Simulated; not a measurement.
# Co4H7O8, r2SCAN: a self-consistent calculation at fixed positions

Program: an electronic-structure code (development build), plane waves with its own PAW datasets. The cell is a crystal's, with a point defect. It was generated, and needn't be a real material.

## Input

Lengths are in Å, energies in eV and positions fractional. Keys for the starting density, mixing and convergence are left out.

```yaml
crystal:
  lattice:
    - [-0.337201, -0.027057, 6.095339]
    - [5.330264, 0.022902, -0.139189]
    - [2.6015, 4.851224, 1.434467]
  atoms:
    - { symbol: Co, position: [0.415811, 0.861992, 0.327228] }
    - { symbol: Co, position: [0.91702, 0.856447, 0.310039] }
    - { symbol: Co, position: [0.084827, 0.157467, 0.691362] }
    - { symbol: Co, position: [0.566017, 0.153439, 0.687535] }
    - { symbol: H, position: [0.049809, 0.662774, 0.68561] }
    - { symbol: H, position: [0.585724, 0.677834, 0.660799] }
    - { symbol: H, position: [0.413323, 0.377721, 0.325151] }
    - { symbol: H, position: [0.908208, 0.36292, 0.312373] }
    - { symbol: H, position: [0.41485, 0.497373, 0.013634] }
    - { symbol: O, position: [0.2386, 0.126935, 0.998463] }
    - { symbol: O, position: [0.749793, 0.108745, 0.970255] }
    - { symbol: O, position: [0.114077, 0.606043, 0.557054] }
    - { symbol: O, position: [0.621611, 0.621866, 0.534152] }
    - { symbol: O, position: [0.370135, 0.139708, 0.459706] }
    - { symbol: O, position: [0.897556, 0.162154, 0.434362] }
    - { symbol: H, position: [0.109916, 0.672944, 0.000601] }
    - { symbol: H, position: [0.634055, 0.662437, 0.993112] }
    - { symbol: O, position: [0.474064, 0.707021, 0.981646] }
    - { symbol: O, position: [0.951124, 0.690412, 0.014592] }
kpoints:
  mp_grid: { grid: [3, 4, 4], shift: [0.5, 0.0, 0.5] }
magnetization:
  spin_polarized: false
scf:
  occupations: { method: methfessel_paxton, width: 0.0266 }
  lower_state_search: "off"
hamiltonian:
  pseudopotentials: { kind: paw }
  xc: r2scan
basis:
  ecutwfc: 500
```

## Result

- Free energy: -25176.3269 eV per cell, -1325.0698 eV per atom (its zero depends on the PAW datasets)
- Energy extrapolated to zero smearing: -25176.3268 eV per cell
- Valence electrons: 123
- k-points at the start of the run: 24
- Spin: not polarised

Electrons near each atom are the smooth valence density's integral over a sphere (radii in Å: Co 1.39, H 0.66, O 0.95). The spheres may overlap, only waves up to 11 Å⁻¹ are summed, and the values aren't ionic charges.

| Atom | Electrons |
|---|---|
| Co 1 | 16.59 |
| Co 2 | 16.60 |
| Co 3 | 16.55 |
| Co 4 | 16.48 |
| H 5 | 1.15 |
| H 6 | 1.30 |
| H 7 | 0.77 |
| H 8 | 1.08 |
| H 9 | 0.83 |
| O 10 | 5.53 |
| O 11 | 5.53 |
| O 12 | 5.88 |
| O 13 | 5.95 |
| O 14 | 5.78 |
| O 15 | 5.85 |
| H 16 | 1.06 |
| H 17 | 0.89 |
| O 18 | 5.90 |
| O 19 | 5.81 |

Long-wave Fourier components of the smooth valence density, as the integral over the cell of the density times exp(-iG·r), in electrons:

| h k l | d, Å | Re | Im |
|---|---|---|---|
| 1 0 0 | 5.819 | -0.12 | -1.50 |
| 0 0 1 | 4.846 | -21.4 | 1.31 |
| 0 1 1 | 4.676 | 28.7 | 0.04 |
| 0 1 0 | 4.644 | 34.6 | 0.85 |
| 1 0 1 | 4.412 | 2.97 | -0.38 |
| 1 -1 0 | 4.071 | 1.98 | -0.66 |
| 1 1 1 | 3.777 | 1.33 | 0.97 |
| 1 -1 -1 | 3.525 | 2.84 | 1.64 |
| 1 1 0 | 3.307 | -4.10 | -1.87 |
| 1 0 -1 | 3.282 | -0.18 | 3.98 |
| 2 0 0 | 2.909 | 28.6 | 4.27 |
| 2 0 1 | 2.896 | 31.3 | 2.84 |
| 1 -1 1 | 2.824 | 1.43 | 0.09 |
| 0 1 2 | 2.771 | -36.3 | 14.8 |

This state isn't known to be the ground state. Spin polarisation was switched off, and a magnetic state may lie much lower.
